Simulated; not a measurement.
# Eu2B12, a composed functional +U: a self-consistent calculation at fixed positions

Program: an electronic-structure code (development build), plane waves with its own PAW datasets. The cell is a slab in vacuum. It was generated, and needn't be a real material.

## Input

Lengths are in Å, energies in eV and positions fractional. Keys for the starting density, mixing and convergence are left out.

```yaml
crystal:
  lattice:
    - [4.238109, 0.0, 0.0]
    - [-0.202983, 4.089056, 0.0]
    - [0.0, 0.0, 24.17798007]
  atoms:
    - { symbol: Eu, position: [0.024563, 0.033576, 0.43809372] }
    - { symbol: Eu, position: [0.052376, 0.075057, 0.61281739] }
    - { symbol: B, position: [0.205557, 0.509477, 0.35268696] }
    - { symbol: B, position: [0.243628, 0.56104, 0.52553049] }
    - { symbol: B, position: [0.510651, 0.20806, 0.3520892] }
    - { symbol: B, position: [0.539256, 0.258703, 0.52517115] }
    - { symbol: B, position: [0.802615, 0.507564, 0.35155956] }
    - { symbol: B, position: [0.842118, 0.561475, 0.52521884] }
    - { symbol: B, position: [0.503516, 0.805496, 0.35182012] }
    - { symbol: B, position: [0.534514, 0.856867, 0.52677029] }
    - { symbol: B, position: [0.521517, 0.546389, 0.47452741] }
    - { symbol: B, position: [0.564822, 0.584911, 0.64844044] }
    - { symbol: B, position: [0.506645, 0.522247, 0.40345587] }
    - { symbol: B, position: [0.553153, 0.572832, 0.577787] }
kpoints:
  mp_grid: { grid: [4, 5, 1], shift: [0.0, 0.5, 0.0] }
magnetization:
  spin_polarized: false
scf:
  occupations: { method: fermi_dirac }
hamiltonian:
  pseudopotentials: { kind: paw }
  xc:
    exchange: { pbe: { weight: 1.0, kappa: 0.888, mu: 0.1861 } }
    correlation: pbe
  hubbard:
    projectors: all-electron-ortho-atomic
    sites: [{ species: Eu, l: f, u_eff: 2.65 }]
efield:
  axis: 3
  dipole_correction: true
basis:
  ecutwfc: 420
```

## Result

- Free energy: -19298.3106 eV per cell, -1378.4508 eV per atom (its zero depends on the PAW datasets)
- Energy extrapolated to zero smearing: -19298.1610 eV per cell
- Valence electrons: 70
- k-points at the start of the run: 11
- Spin: not polarised

Electrons near each atom are the smooth valence density's integral over a sphere (radii in Å: Eu 1.40, B 1.15). The spheres may overlap, only waves up to 11 Å⁻¹ are summed, and the values aren't ionic charges.

| Atom | Electrons |
|---|---|
| Eu 1 | 14.62 |
| Eu 2 | 14.59 |
| B 3 | 3.19 |
| B 4 | 3.54 |
| B 5 | 3.25 |
| B 6 | 3.57 |
| B 7 | 3.21 |
| B 8 | 3.43 |
| B 9 | 3.32 |
| B 10 | 3.62 |
| B 11 | 3.52 |
| B 12 | 2.44 |
| B 13 | 3.46 |
| B 14 | 3.48 |

Eigenvalues of the Hubbard occupation matrices (for one spin):

- Eu 1 4f: 0.01 0.02 0.03 0.20 0.99 0.99 0.99
- Eu 2 4f: 0.01 0.01 0.02 0.23 0.99 0.99 0.99

Long-wave Fourier components of the smooth valence density, as the integral over the cell of the density times exp(-iG·r), in electrons:

| h k l | d, Å | Re | Im |
|---|---|---|---|
| 0 0 1 | 24.178 | -56.8 | -1.43 |
| 0 0 2 | 12.089 | 26.0 | 1.19 |
| 0 0 3 | 8.059 | 3.12 | -0.07 |
| 0 0 4 | 6.045 | -16.5 | 0.71 |
| 0 0 5 | 4.836 | 13.7 | -4.43 |
| 1 0 0 | 4.233 | 10.0 | -3.17 |
| 1 0 1 | 4.170 | -7.93 | 6.27 |
| 1 0 -1 | 4.170 | -9.84 | -1.06 |
| 0 1 0 | 4.089 | 9.63 | -3.92 |
| 0 1 1 | 4.032 | -7.10 | 6.46 |
| 0 1 -1 | 4.032 | -10.1 | -0.27 |
| 0 0 6 | 4.030 | -4.25 | 9.00 |
| 1 0 2 | 3.995 | 3.93 | -4.71 |
| 1 0 -2 | 3.995 | 6.52 | 2.67 |

This state isn't known to be the ground state. Spin polarisation was switched off, and a magnetic state may lie much lower.
